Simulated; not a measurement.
# OI, a composed functional: a self-consistent calculation at fixed positions

Program: an electronic-structure code (development build), plane waves with its own PAW datasets. The system is an isolated atom, molecule or cluster in a periodic box.

## Input

Lengths are in Å, energies in eV and positions fractional. Keys for the starting density, mixing and convergence are left out.

```yaml
crystal:
  lattice:
    - [11.243971, 0.0, 0.0]
    - [0.0, 10.466177, 0.0]
    - [0.0, 0.0, 12.031522]
  atoms:
    - { symbol: O, position: [0.446480749, 0.483714501, 0.43406461], spin: 1.0 }
    - { symbol: I, position: [0.553519251, 0.516285499, 0.56593539] }
kpoints:
  mp_grid: { grid: [1, 1, 1], shift: [0, 0, 0] }
magnetization:
  spin_polarized: true
scf:
  occupations: { method: gaussian, width: 0.0163 }
hamiltonian:
  pseudopotentials: { kind: paw }
  xc: { exchange: pbesol, correlation: pbesol, exx: { coeff: 0.4 } }
basis:
  ecutwfc: 420
```

## Result

- Free energy: -8033.9788 eV per cell, -4016.9894 eV per atom (its zero depends on the PAW datasets)
- Valence electrons: 23
- k-points at the start of the run: 1
- Spin: collinear
- Total spin moment of the cell: about 1.0 μB

Electrons near each atom are the smooth valence density's integral over a sphere (radii in Å: O 0.95, I 1.40). The spheres may overlap, only waves up to 11 Å⁻¹ are summed, and the values aren't ionic charges. The spin moments are the program's own, from other spheres that don't overlap.

| Atom | Electrons | Spin moment, μB |
|---|---|---|
| O 1 | 5.33 | 0.80 |
| I 2 | 15.04 | 0.02 |

Long-wave Fourier components of the smooth valence density, as its integral over the cell times exp(-iG·r), in electrons:

| h k l | d, Å | Re | Im |
|---|---|---|---|
| 0 0 1 | 12.031 | -20.4 | 4.07 |
| 1 0 0 | 11.244 | -20.9 | 3.31 |
| 0 1 0 | 10.466 | -21.8 | 1.01 |
| 1 0 1 | 8.215 | 15.7 | -6.61 |
| 1 0 -1 | 8.215 | 21.3 | 0.74 |
| 0 1 1 | 7.896 | 18.5 | -4.70 |
| 0 1 -1 | 7.896 | 20.2 | 2.91 |
| 1 1 0 | 7.661 | 19.2 | -4.01 |
| 1 -1 0 | 7.661 | 20.5 | -2.18 |
| 1 1 1 | 6.462 | -13.5 | 6.89 |
| 1 1 -1 | 6.462 | -20.5 | 0.22 |
| 1 -1 1 | 6.462 | -16.3 | 5.47 |
| 1 -1 -1 | 6.462 | -20.0 | -1.61 |
| 0 0 2 | 6.016 | 13.6 | -6.57 |

This state isn't known to be the ground state.
